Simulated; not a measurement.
# NbO2H2, PBE with spin-orbit coupling: a self-consistent calculation at fixed positions

Program: an electronic-structure code (development build), plane waves with its own PAW datasets. The cell is a known structure type with other elements put in, at an estimated volume. It was generated, and needn't be a real material.

## Input

Lengths are in Å, energies in eV and positions fractional. Keys for the starting density, mixing and convergence are left out.

```yaml
crystal:
  lattice:
    - [3.16391, 0.0, 0.0]
    - [-1.581955, 2.740028, 0.0]
    - [0.0, 0.0, 4.803153]
  atoms:
    - { symbol: Nb, position: [0.0, 0.0, 0.0], spin: 1, spin_axis: [0.0, 0.0, 1.0] }
    - { symbol: O, position: [0.3333, 0.6667, 0.7813] }
    - { symbol: O, position: [0.6667, 0.3333, 0.2187] }
    - { symbol: H, position: [0.3616, 0.6384, 0.5839] }
    - { symbol: H, position: [0.6384, 0.3616, 0.4161] }
kpoints:
  mp_grid: { grid: [7, 7, 4], shift: [0.0, 0.0, 0.0] }
magnetization:
  noncollinear: true
  spin_orbit: true
scf:
  occupations: { method: fermi_dirac }
hamiltonian:
  pseudopotentials: { kind: paw_fr }
  xc: pbe
basis:
  ecutwfc: 420
```

## Result

- Free energy: -5718.8895 eV per cell, -1143.7779 eV per atom (its zero depends on the PAW datasets)
- Energy extrapolated to zero smearing: -5718.8460 eV per cell
- Valence electrons: 27
- k-points at the start of the run: 60
- Spin: spinor wavefunctions
- Total spin moment of the cell: about (0.0, 0.0, 0.0) μB

Electrons near each atom are the smooth valence density's integral over a sphere (radii in Å: Nb 1.40, O 0.95, H 0.66). The spheres may overlap, only waves up to 11 Å⁻¹ are summed, and the values aren't ionic charges. The spin moments are the program's own, under a smooth weight round each atom that overlaps its neighbours', so an atom can show some of a neighbour's spin and they needn't add up to the total.

| Atom | Electrons | Spin moment (x, y, z), μB |
|---|---|---|
| Nb 1 | 11.89 | 0.00, 0.00, 0.01 |
| O 2 | 5.98 | 0.00, 0.00, 0.00 |
| O 3 | 5.98 | 0.00, 0.00, 0.00 |
| H 4 | 1.08 | 0.00, 0.00, 0.00 |
| H 5 | 1.08 | 0.00, 0.00, 0.00 |

Long-wave Fourier components of the smooth valence density, as its integral over the cell times exp(-iG·r), in electrons:

| h k l | d, Å | Re | Im |
|---|---|---|---|
| 0 0 1 | 4.803 | 10.6 | 0.00 |
| 0 1 0 | 2.740 | 1.44 | 0.00 |
| 1 0 0 | 2.740 | 1.44 | 0.00 |
| 1 -1 0 | 2.740 | 1.88 | 0.00 |
| 0 0 2 | 2.402 | -1.54 | 0.00 |
| 0 1 1 | 2.380 | -1.82 | 0.00 |
| 0 1 -1 | 2.380 | 11.5 | 0.00 |
| 1 0 1 | 2.380 | 11.5 | 0.00 |
| 1 0 -1 | 2.380 | -1.82 | 0.00 |
| 1 -1 1 | 2.380 | -2.23 | 0.00 |
| 1 -1 -1 | 2.380 | 11.2 | 0.00 |
| 0 1 2 | 1.806 | 4.00 | 0.00 |
| 0 1 -2 | 1.806 | 6.53 | 0.00 |
| 1 0 2 | 1.806 | 6.53 | 0.00 |

This state isn't known to be the ground state.
